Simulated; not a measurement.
# F11Cd2Zr2, r2SCAN: a self-consistent calculation at fixed positions

Program: an electronic-structure code (development build), plane waves with its own PAW datasets. The cell is a known structure type with other elements put in, then strained and with its atoms displaced. It was generated, and needn't be a real material.

## Input

Lengths are in Å, energies in eV and positions fractional. Keys for the starting density, mixing and convergence are left out.

```yaml
crystal:
  lattice:
    - [7.942373, 0.132802, 0.171549]
    - [-0.572054, 5.744298, -0.04152]
    - [-2.101967, -1.975897, 4.972098]
  atoms:
    - { symbol: F, position: [0.362836, 0.758228, 0.627345] }
    - { symbol: F, position: [0.628746, 0.236507, 0.410124] }
    - { symbol: F, position: [0.015511, 0.356284, 0.343668] }
    - { symbol: F, position: [0.993612, 0.653907, 0.654015] }
    - { symbol: Cd, position: [0.987041, 0.989369, 0.98994] }
    - { symbol: F, position: [0.497673, 0.514358, 0.023865] }
    - { symbol: F, position: [0.313118, 0.251469, 0.535751] }
    - { symbol: F, position: [0.703252, 0.784896, 0.486334] }
    - { symbol: Zr, position: [0.226605, 0.500065, 0.743103] }
    - { symbol: Zr, position: [0.801169, 0.475958, 0.286207] }
    - { symbol: F, position: [0.094898, 0.26598, 0.837936] }
    - { symbol: F, position: [0.895932, 0.707111, 0.180018] }
    - { symbol: F, position: [0.714183, 0.167749, 0.898234] }
    - { symbol: F, position: [0.29437, 0.82828, 0.04875] }
    - { symbol: Cd, position: [0.486955, 0.984364, 0.52442] }
kpoints:
  mp_grid: { grid: [3, 4, 4], shift: [0.0, 0.5, 0.0] }
magnetization:
  spin_polarized: false
scf:
  occupations: { method: fermi_dirac }
  lower_state_search: "off"
hamiltonian:
  pseudopotentials: { kind: paw }
  xc: r2scan
basis:
  ecutwfc: 500
```

## Result

- Free energy: -33848.5968 eV per cell, -2256.5731 eV per atom (its zero depends on the PAW datasets)
- Energy extrapolated to zero smearing: -33848.5426 eV per cell
- Valence electrons: 141
- k-points at the start of the run: 24
- Spin: not polarised

Electrons near each atom are the smooth valence density's integral over a sphere (radii in Å: F 0.96, Cd 1.40, Zr 1.40). The spheres may overlap, only waves up to 11 Å⁻¹ are summed, and the values aren't ionic charges.

| Atom | Electrons |
|---|---|
| F 1 | 6.81 |
| F 2 | 6.72 |
| F 3 | 6.90 |
| F 4 | 6.86 |
| Cd 5 | 18.58 |
| F 6 | 6.73 |
| F 7 | 6.82 |
| F 8 | 6.75 |
| Zr 9 | 10.46 |
| Zr 10 | 10.61 |
| F 11 | 6.77 |
| F 12 | 6.81 |
| F 13 | 6.75 |
| F 14 | 6.76 |
| Cd 15 | 18.91 |

Long-wave Fourier components of the smooth valence density, as its integral over the cell times exp(-iG·r), in electrons:

| h k l | d, Å | Re | Im |
|---|---|---|---|
| 1 0 0 | 7.258 | 5.11 | -0.43 |
| 0 1 0 | 5.354 | 8.60 | 2.12 |
| 1 0 -1 | 5.207 | 7.58 | 2.68 |
| 0 0 1 | 5.006 | -8.12 | 6.45 |
| 1 -1 0 | 4.839 | -10.9 | 2.80 |
| 0 1 -1 | 4.589 | 2.65 | -4.91 |
| 1 1 -1 | 4.240 | 65.2 | 0.01 |
| 1 1 0 | 3.922 | -6.98 | 0.79 |
| 2 0 -1 | 3.731 | -4.31 | 1.49 |
| 2 0 0 | 3.629 | 18.1 | 8.11 |
| 1 -1 1 | 3.596 | 9.55 | 0.69 |
| 1 0 1 | 3.516 | 48.6 | -3.42 |
| 1 -1 -1 | 3.373 | 46.0 | 3.69 |
| 2 -1 0 | 3.361 | 41.3 | -0.92 |

This state isn't known to be the ground state.
